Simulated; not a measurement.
# Li3PrBi2In, r2SCAN: a self-consistent calculation at fixed positions

Program: an electronic-structure code (development build), plane waves with its own PAW datasets. The cell is a crystal's, with a point defect. It was generated, and needn't be a real material.

## Input

Lengths are in Å, energies in eV and positions fractional. Keys for the starting density, mixing and convergence are left out.

```yaml
crystal:
  lattice:
    - [2.521643, 4.349677, -0.002236]
    - [-2.53557, 4.357718, 0.004602]
    - [-0.010893, 0.002176, 8.075714]
  atoms:
    - { symbol: Li, position: [0.363216, 0.300463, 0.651307] }
    - { symbol: Li, position: [0.634504, 0.692842, 0.333437] }
    - { symbol: Li, position: [0.078095, 0.006321, 0.476912] }
    - { symbol: Pr, position: [0.027031, 0.927198, 0.010101] }
    - { symbol: Bi, position: [0.29629, 0.359778, 0.24692] }
    - { symbol: Bi, position: [0.736585, 0.594395, 0.766969] }
    - { symbol: In, position: [0.623137, 0.666635, 0.039564] }
kpoints:
  mp_grid: { grid: [4, 4, 3], shift: [0.5, 0.0, 0.5] }
magnetization:
  spin_polarized: false
scf:
  occupations: { method: fermi_dirac }
  lower_state_search: standard
hamiltonian:
  pseudopotentials: { kind: paw }
  xc: r2scan
basis:
  ecutwfc: 500
```

## Result

- Free energy: -37995.8739 eV per cell, -5427.9820 eV per atom (its zero depends on the PAW datasets)
- Energy extrapolated to zero smearing: -37995.7097 eV per cell
- Valence electrons: 65
- k-points at the start of the run: 24
- Spin: not polarised

Electrons near each atom are the smooth valence density's integral over a sphere (radii in Å: Li 1.40, Pr 1.40, Bi 1.40, In 1.40). The spheres may overlap, only waves up to 11 Å⁻¹ are summed, and the values aren't ionic charges.

| Atom | Electrons |
|---|---|
| Li 1 | 2.44 |
| Li 2 | 2.74 |
| Li 3 | 2.37 |
| Pr 4 | 10.58 |
| Bi 5 | 12.93 |
| Bi 6 | 13.23 |
| In 7 | 12.19 |

Long-wave Fourier components of the smooth valence density, as its integral over the cell times exp(-iG·r), in electrons:

| h k l | d, Å | Re | Im |
|---|---|---|---|
| 0 0 1 | 8.076 | 19.0 | -4.32 |
| 0 1 0 | 4.379 | -12.7 | 9.92 |
| 1 0 0 | 4.367 | -3.82 | 4.80 |
| 1 1 0 | 4.354 | -6.07 | -8.79 |
| 0 0 2 | 4.038 | -4.22 | -3.33 |
| 0 1 1 | 3.854 | -7.72 | 10.4 |
| 0 1 -1 | 3.845 | 7.76 | 13.2 |
| 1 0 -1 | 3.845 | 16.0 | 3.83 |
| 1 0 1 | 3.838 | -14.9 | 9.86 |
| 1 1 1 | 3.833 | 15.4 | -5.76 |
| 1 1 -1 | 3.831 | -7.98 | -6.82 |
| 0 1 2 | 2.972 | 14.5 | 10.0 |
| 1 0 -2 | 2.968 | 7.78 | 0.06 |
| 0 1 -2 | 2.965 | 15.8 | 8.97 |

This state isn't known to be the ground state.
